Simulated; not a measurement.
# Ag2Y2, PBE: a self-consistent calculation at fixed positions

Program: an electronic-structure code (development build), plane waves with its own PAW datasets. The cell is a known structure type with other elements put in, at an estimated volume, with no exact symmetry. It was generated, and needn't be a real material.

## Input

Lengths are in Å, energies in eV and positions fractional. Keys for the starting density, mixing and convergence are left out.

```yaml
crystal:
  lattice:
    - [3.57118611, -0.00520308, -3.79434916]
    - [0.03431782, 3.67633748, 0.03952191]
    - [3.51048727, 0.07383972, 3.73365032]
  atoms:
    - { symbol: Ag, position: [0.948591, 0.954035, 0.002367] }
    - { symbol: Ag, position: [0.489317, 0.032696, 0.542385] }
    - { symbol: "Y", position: [0.032116, 0.561135, 0.490319] }
    - { symbol: "Y", position: [0.490932, 0.534259, 0.065776] }
kpoints:
  mp_grid: { grid: [4, 5, 4], shift: [0.5, 0.5, 0.5] }
magnetization:
  spin_polarized: false
scf:
  occupations: { method: fermi_dirac }
  lower_state_search: "off"
hamiltonian:
  pseudopotentials: { kind: paw }
  xc: pbe
basis:
  ecutwfc: 420
```

## Result

- Free energy: -22879.4110 eV per cell, -5719.8528 eV per atom (its zero depends on the PAW datasets)
- Energy extrapolated to zero smearing: -22879.3591 eV per cell
- Valence electrons: 60
- k-points at the start of the run: 40
- Spin: not polarised

Electrons near each atom are the smooth valence density's integral over a sphere (radii in Å: Ag 1.40, Y 1.40). The spheres may overlap, only waves up to 11 Å⁻¹ are summed, and the values aren't ionic charges.

| Atom | Electrons |
|---|---|
| Ag 1 | 18.12 |
| Ag 2 | 18.12 |
| Y 3 | 8.84 |
| Y 4 | 8.83 |

Long-wave Fourier components of the smooth valence density, as the integral over the cell of the density times exp(-iG·r), in electrons:

| h k l | d, Å | Re | Im |
|---|---|---|---|
| 1 0 0 | 5.201 | -0.97 | 2.00 |
| 0 0 1 | 5.114 | -0.10 | 0.29 |
| 1 0 -1 | 3.763 | 15.3 | 8.34 |
| 0 1 0 | 3.675 | 15.7 | 4.96 |
| 1 0 1 | 3.540 | 15.3 | 4.53 |
| 0 1 1 | 3.026 | 1.62 | 10.6 |
| 1 -1 0 | 3.002 | 0.36 | -2.59 |
| 1 1 0 | 3.001 | -1.40 | 11.0 |
| 0 1 -1 | 2.945 | -0.95 | -0.13 |
| 1 -1 -1 | 2.658 | 29.1 | 9.79 |
| 1 1 -1 | 2.601 | 27.8 | 6.48 |
| 2 0 0 | 2.600 | 28.3 | 7.03 |
| 1 1 1 | 2.575 | 26.7 | -2.60 |
| 0 0 2 | 2.557 | 27.6 | -8.53 |

This state isn't known to be the ground state.
